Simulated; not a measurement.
# PtSc, PBE: a self-consistent calculation at fixed positions

Program: an electronic-structure code (development build), plane waves with its own PAW datasets. The cell is a known structure type with other elements put in, at an estimated volume. It was generated, and needn't be a real material.

## Input

Lengths are in Å, energies in eV and positions fractional. Keys for the starting density, mixing and convergence are left out.

```yaml
crystal:
  lattice:
    - [3.40949, 0.0, 0.0]
    - [0.0, 3.40949, 0.0]
    - [0.0, 0.0, 3.40949]
  atoms:
    - { symbol: Pt, position: [0.0, 0.0, 0.0] }
    - { symbol: Sc, position: [0.5, 0.5, 0.5] }
kpoints:
  mp_grid: { grid: [5, 5, 5], shift: [0.5, 0.5, 0.5] }
magnetization:
  spin_polarized: false
scf:
  occupations: { method: methfessel_paxton, width: 0.0912 }
  lower_state_search: "off"
hamiltonian:
  pseudopotentials: { kind: paw }
  xc: pbe
basis:
  ecutwfc: 420
```

## Result

- Free energy: -14661.2476 eV per cell, -7330.6238 eV per atom (its zero depends on the PAW datasets)
- Energy extrapolated to zero smearing: -14661.2476 eV per cell
- Valence electrons: 29
- k-points at the start of the run: 10
- Spin: not polarised

Electrons near each atom are the smooth valence density's integral over a sphere (radii in Å: Pt 1.40, Sc 1.40). The spheres may overlap, only waves up to 11 Å⁻¹ are summed, and the values aren't ionic charges.

| Atom | Electrons |
|---|---|
| Pt 1 | 16.90 |
| Sc 2 | 9.45 |

Long-wave Fourier components of the smooth valence density, as its integral over the cell times exp(-iG·r), in electrons:

| h k l | d, Å | Re | Im |
|---|---|---|---|
| 0 0 1 | 3.409 | 5.20 | 0.00 |
| 0 1 0 | 3.409 | 5.20 | 0.00 |
| 1 0 0 | 3.409 | 5.20 | 0.00 |
| 0 1 1 | 2.411 | 13.5 | 0.00 |
| 0 1 -1 | 2.411 | 13.5 | 0.00 |
| 1 0 1 | 2.411 | 13.5 | 0.00 |
| 1 0 -1 | 2.411 | 13.5 | 0.00 |
| 1 1 0 | 2.411 | 13.5 | 0.00 |
| 1 -1 0 | 2.411 | 13.5 | 0.00 |
| 1 1 1 | 1.968 | 2.12 | 0.00 |
| 1 1 -1 | 1.968 | 2.12 | 0.00 |
| 1 -1 1 | 1.968 | 2.12 | 0.00 |
| 1 -1 -1 | 1.968 | 2.12 | 0.00 |
| 0 0 2 | 1.705 | 7.73 | 0.00 |

This state isn't known to be the ground state.
